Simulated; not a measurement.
# S2Ho2F2, r2SCAN +U with spin-orbit coupling: a self-consistent calculation at fixed positions

Program: an electronic-structure code (development build), plane waves with its own PAW datasets. The cell is a known structure type with other elements put in, at an estimated volume. It was generated, and needn't be a real material.

## Input

Lengths are in Å, energies in eV and positions fractional. Keys for the starting density, mixing and convergence are left out.

```yaml
crystal:
  lattice:
    - [3.928126, 0.0, 0.0]
    - [0.0, 3.928126, 0.0]
    - [0.0, 0.0, 6.834682]
  atoms:
    - { symbol: S, position: [0.25, 0.25, 0.6493] }
    - { symbol: S, position: [0.75, 0.75, 0.3507] }
    - { symbol: Ho, position: [0.25, 0.25, 0.22921], spin: 4, spin_axis: [1.0, 0.0, 0.0] }
    - { symbol: Ho, position: [0.75, 0.75, 0.77079], spin: 4, spin_axis: [1.0, 0.0, 0.0] }
    - { symbol: F, position: [0.75, 0.25, 0.0] }
    - { symbol: F, position: [0.25, 0.75, 0.0] }
kpoints:
  mp_grid: { grid: [5, 5, 3], shift: [0.0, 0.0, 0.5] }
magnetization:
  noncollinear: true
  spin_orbit: true
scf:
  occupations: { method: cold, width: 0.0307 }
hamiltonian:
  pseudopotentials: { kind: paw_fr }
  xc: r2scan
  hubbard:
    projectors: all-electron-ortho-atomic
    sites: [{ species: Ho, l: f, u: 6.43, j: 0.49 }]
basis:
  ecutwfc: 500
```

## Result

- Free energy: -26066.7625 eV per cell, -4344.4604 eV per atom (its zero depends on the PAW datasets)
- Energy extrapolated to zero smearing: -26066.7625 eV per cell
- Valence electrons: 68
- k-points at the start of the run: 75 (the crystal's symmetry wasn't imposed)
- Spin: spinor wavefunctions
- Total spin moment of the cell: about (7.8, 0.0, 0.0) μB

Electrons near each atom are the smooth valence density's integral over a sphere (radii in Å: S 1.32, Ho 1.40, F 0.96). The spheres may overlap, only waves up to 11 Å⁻¹ are summed, and the values aren't ionic charges. The spin moments are the program's own, under a smooth weight round each atom that overlaps its neighbours', so an atom can show some of a neighbour's spin and they needn't add up to the total.

| Atom | Electrons | Spin moment (x, y, z), μB |
|---|---|---|
| S 1 | 5.42 | -0.03, 0.00, 0.00 |
| S 2 | 5.42 | -0.03, 0.00, 0.00 |
| Ho 3 | 18.53 | 3.83, 0.00, 0.00 |
| Ho 4 | 18.53 | 3.83, 0.00, 0.00 |
| F 5 | 6.74 | 0.02, 0.00, 0.00 |
| F 6 | 6.74 | 0.02, 0.00, 0.00 |

Eigenvalues of the Hubbard occupation matrices (spin and orbital together):

- Ho 3 4f: 0.00 0.01 0.01 0.01 0.99 0.99 0.99 0.99 1.00 1.00 1.00 1.00 1.00 1.00
- Ho 4 4f: 0.00 0.01 0.01 0.01 0.99 0.99 0.99 0.99 1.00 1.00 1.00 1.00 1.00 1.00

Long-wave Fourier components of the smooth valence density, as its integral over the cell times exp(-iG·r), in electrons:

| h k l | d, Å | Re | Im |
|---|---|---|---|
| 0 0 1 | 6.835 | 12.0 | 0.00 |
| 0 0 2 | 3.417 | -18.3 | 0.00 |
| 0 1 1 | 3.406 | -23.3 | 0.00 |
| 0 1 -1 | 3.406 | 23.3 | 0.00 |
| 1 0 1 | 3.406 | -23.3 | 0.00 |
| 1 0 -1 | 3.406 | 23.3 | 0.00 |
| 1 1 0 | 2.778 | -19.4 | 0.00 |
| 1 -1 0 | 2.778 | 19.4 | 0.00 |
| 0 1 2 | 2.578 | -9.85 | 0.00 |
| 0 1 -2 | 2.578 | 9.85 | 0.00 |
| 1 0 2 | 2.578 | -9.85 | 0.00 |
| 1 0 -2 | 2.578 | 9.85 | 0.00 |
| 1 1 1 | 2.573 | 9.25 | 0.00 |
| 1 1 -1 | 2.573 | 9.25 | 0.00 |

This state isn't known to be the ground state. An open f shell has many self-consistent states, and a run often ends in a higher one.
